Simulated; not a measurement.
# GeCrMn6C2, PBE: a self-consistent calculation at fixed positions

Program: an electronic-structure code (development build), plane waves with its own PAW datasets. The cell is a crystal's, with a point defect. It was generated, and needn't be a real material.

## Input

Lengths are in Å, energies in eV and positions fractional. Keys for the starting density, mixing and convergence are left out.

```yaml
crystal:
  lattice:
    - [-0.0015, 5.381277, -0.004801]
    - [5.381106, -0.0015, -0.006332]
    - [2.694551, 2.693488, -4.041747]
  atoms:
    - { symbol: Ge, position: [0.77021, 0.249137, 0.527931] }
    - { symbol: Cr, position: [0.232534, 0.70184, 0.552407] }
    - { symbol: Mn, position: [0.723594, 0.188791, 0.001364] }
    - { symbol: Mn, position: [0.197816, 0.306322, 0.999556] }
    - { symbol: Mn, position: [0.28965, 0.815587, 0.036678] }
    - { symbol: Mn, position: [0.803296, 0.699638, 0.966422] }
    - { symbol: C, position: [0.023714, 0.995177, 0.019058] }
    - { symbol: C, position: [0.506854, 0.47985, 0.006985] }
    - { symbol: Mn, position: [0.275105, 0.278288, 0.498256] }
    - { symbol: Mn, position: [0.73723, 0.71627, 0.496756] }
kpoints:
  mp_grid: { grid: [4, 4, 5], shift: [0.0, 0.0, 0.5] }
magnetization:
  spin_polarized: false
scf:
  occupations: { method: fermi_dirac, width: 0.0372 }
  lower_state_search: "off"
hamiltonian:
  pseudopotentials: { kind: paw }
  xc: pbe
total_charge: 2
basis:
  ecutwfc: 420
```

## Result

- Free energy: -31596.8800 eV per cell, -3159.6880 eV per atom (its zero depends on the PAW datasets)
- Energy extrapolated to zero smearing: -31596.8409 eV per cell
- Valence electrons: 124
- k-points at the start of the run: 42
- Spin: not polarised

Electrons near each atom are the smooth valence density's integral over a sphere (radii in Å: Ge 1.40, Cr 1.40, Mn 1.40, C 1.06). The spheres may overlap, only waves up to 11 Å⁻¹ are summed, and the values aren't ionic charges.

| Atom | Electrons |
|---|---|
| Ge 1 | 12.96 |
| Cr 2 | 13.40 |
| Mn 3 | 14.94 |
| Mn 4 | 15.18 |
| Mn 5 | 15.01 |
| Mn 6 | 14.85 |
| C 7 | 4.25 |
| C 8 | 4.05 |
| Mn 9 | 14.68 |
| Mn 10 | 14.75 |

Long-wave Fourier components of the smooth valence density, as its integral over the cell times exp(-iG·r), in electrons:

| h k l | d, Å | Re | Im |
|---|---|---|---|
| 0 1 1 | 4.482 | 8.16 | -3.05 |
| 1 0 1 | 4.481 | -0.08 | 1.38 |
| 1 0 0 | 4.474 | 2.71 | 0.03 |
| 0 1 0 | 4.473 | -6.74 | -0.99 |
| 0 0 1 | 4.036 | 8.05 | 4.35 |
| 1 -1 0 | 3.806 | 3.11 | 2.12 |
| 1 1 1 | 3.804 | 1.03 | -3.52 |
| 1 1 2 | 2.772 | -4.02 | -14.9 |
| 1 -1 -1 | 2.770 | -2.07 | -0.43 |
| 1 -1 1 | 2.768 | -2.00 | -2.68 |
| 1 1 0 | 2.764 | -0.81 | 2.29 |
| 2 0 1 | 2.691 | 6.70 | -5.30 |
| 0 2 1 | 2.691 | 13.5 | 2.88 |
| 0 1 2 | 2.409 | -2.73 | -5.58 |

This state isn't known to be the ground state.
